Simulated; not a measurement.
# ReO6Sr2Zn, a composed functional: a self-consistent calculation at fixed positions

Program: an electronic-structure code (development build), plane waves with its own PAW datasets. The cell is a slab in vacuum. It was generated, and needn't be a real material.

## Input

Lengths are in Å, energies in eV and positions fractional. Keys for the starting density, mixing and convergence are left out.

```yaml
crystal:
  lattice:
    - [5.293416, 0.0, 0.0]
    - [2.732617, 4.857589, 0.0]
    - [0.0, 0.0, 17.392462]
  atoms:
    - { symbol: Re, position: [0.421421, 0.367626, 0.109328] }
    - { symbol: O, position: [0.222143, 0.683631, 0.034768] }
    - { symbol: O, position: [0.561627, 0.993712, 0.167175] }
    - { symbol: O, position: [0.281679, 0.181924, 0.028505] }
    - { symbol: O, position: [0.745514, 0.21318, 0.057133] }
    - { symbol: O, position: [0.503705, 0.538534, 0.17275] }
    - { symbol: O, position: [0.02585, 0.49528, 0.160651] }
    - { symbol: Sr, position: [0.08555, 0.980906, 0.166079] }
    - { symbol: Sr, position: [0.71663, 0.730309, 0.043505] }
    - { symbol: Zn, position: [0.688554, 0.677376, 0.240259] }
kpoints:
  mp_grid: { grid: [4, 4, 1], shift: [0.5, 0.5, 0.0] }
magnetization:
  spin_polarized: false
scf:
  occupations: { method: gaussian, width: 0.0595 }
  lower_state_search: "off"
hamiltonian:
  pseudopotentials: { kind: paw }
  xc:
    exchange: { pbe: { weight: 1.0, kappa: 1.063, mu: 0.1003 } }
    correlation: { pbe: { weight: 1.0, beta: 0.0405 } }
basis:
  ecutwfc: 420
```

## Result

- Free energy: -24296.6848 eV per cell, -2429.6685 eV per atom (its zero depends on the PAW datasets)
- Energy extrapolated to zero smearing: -24296.6789 eV per cell
- Valence electrons: 83
- k-points at the start of the run: 8
- Spin: not polarised

Electrons near each atom are the smooth valence density's integral over a sphere (radii in Å: Re 1.40, O 0.95, Sr 1.40, Zn 1.40). The spheres may overlap, only waves up to 11 Å⁻¹ are summed, and the values aren't ionic charges.

| Atom | Electrons |
|---|---|
| Re 1 | 15.17 |
| O 2 | 5.55 |
| O 3 | 5.65 |
| O 4 | 5.53 |
| O 5 | 5.74 |
| O 6 | 6.00 |
| O 7 | 5.63 |
| Sr 8 | 8.11 |
| Sr 9 | 8.08 |
| Zn 10 | 11.50 |

Long-wave Fourier components of the smooth valence density, as its integral over the cell times exp(-iG·r), in electrons:

| h k l | d, Å | Re | Im |
|---|---|---|---|
| 0 0 1 | 17.392 | 52.5 | -52.0 |
| 0 0 2 | 8.696 | 1.17 | -50.6 |
| 0 0 3 | 5.798 | -14.9 | -17.4 |
| 0 1 0 | 4.858 | -9.91 | 4.51 |
| 1 1 0 | 4.683 | -5.29 | 2.62 |
| 0 1 1 | 4.678 | 1.23 | 4.42 |
| 0 1 -1 | 4.678 | -10.7 | -11.0 |
| 1 0 0 | 4.614 | -14.3 | 3.00 |
| 1 1 1 | 4.522 | -2.08 | 12.0 |
| 1 1 -1 | 4.522 | 1.42 | 3.79 |
| 1 0 1 | 4.459 | -2.66 | 5.93 |
| 1 0 -1 | 4.459 | -14.1 | -13.7 |
| 0 0 4 | 4.348 | -0.38 | -1.11 |
| 0 1 2 | 4.241 | -1.73 | -3.95 |

This state isn't known to be the ground state.
